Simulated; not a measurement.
# V2Te2, r2SCAN0: a self-consistent calculation at fixed positions

Program: an electronic-structure code (development build), plane waves with its own PAW datasets. The cell matches entry 9008924 of the Crystallography Open Database, at 0.995 times its volume per atom.

## Input

Lengths are in Å, energies in eV and positions fractional. Keys for the starting density, mixing and convergence are left out.

```yaml
crystal:
  lattice:
    - [1.967891, 3.408485, 0.0]
    - [-1.967891, 3.408485, 0.0]
    - [0.0, 0.0, 6.116336]
  atoms:
    - { symbol: V, position: [0.0, 0.0, 0.0] }
    - { symbol: V, position: [0.0, 0.0, 0.5] }
    - { symbol: Te, position: [0.33333, 0.33334, 0.25] }
    - { symbol: Te, position: [0.66666, 0.66667, 0.75] }
kpoints:
  mp_grid: { grid: [3, 3, 2], shift: [0, 0, 0] }
magnetization:
  spin_polarized: false
scf:
  occupations: { method: fermi_dirac }
hamiltonian:
  pseudopotentials: { kind: paw }
  xc: r2scan0
basis:
  ecutwfc: 500
```

## Result

The hybrid ran on the mesh above. Its free energy and density were then corrected to a 5×5×3 mesh, by adding the change that an r2SCAN run showed between the two meshes.

- Free energy: -19818.3534 eV per cell, -4954.5883 eV per atom (its zero depends on the PAW datasets)
- Valence electrons: 58
- k-points at the start of the run: 6
- Spin: not polarised

Electrons near each atom are the smooth valence density's integral over a sphere (radii in Å: V 1.40, Te 1.40). The spheres may overlap, only waves up to 11 Å⁻¹ are summed, and the values aren't ionic charges.

| Atom | Electrons |
|---|---|
| V 1 | 12.08 |
| V 2 | 12.08 |
| Te 3 | 14.34 |
| Te 4 | 14.34 |

Long-wave Fourier components of the smooth valence density, as its integral over the cell times exp(-iG·r), in electrons:

| h k l | d, Å | Re | Im |
|---|---|---|---|
| 0 1 0 | 3.409 | 7.71 | 0.00 |
| 1 0 0 | 3.409 | 7.71 | 0.00 |
| 1 1 0 | 3.409 | 7.71 | 0.00 |
| 0 0 2 | 3.058 | -2.41 | 0.00 |
| 0 1 1 | 2.977 | -16.1 | 0.00 |
| 0 1 -1 | 2.977 | 16.1 | 0.00 |
| 1 0 1 | 2.977 | -16.1 | 0.00 |
| 1 0 -1 | 2.977 | 16.1 | 0.00 |
| 1 1 1 | 2.977 | 16.1 | 0.00 |
| 1 1 -1 | 2.977 | -16.1 | 0.00 |
| 0 1 2 | 2.276 | 20.0 | 0.00 |
| 0 1 -2 | 2.276 | 20.0 | 0.00 |
| 1 0 2 | 2.276 | 20.0 | 0.00 |
| 1 0 -2 | 2.276 | 20.0 | 0.00 |

This state isn't known to be the ground state.
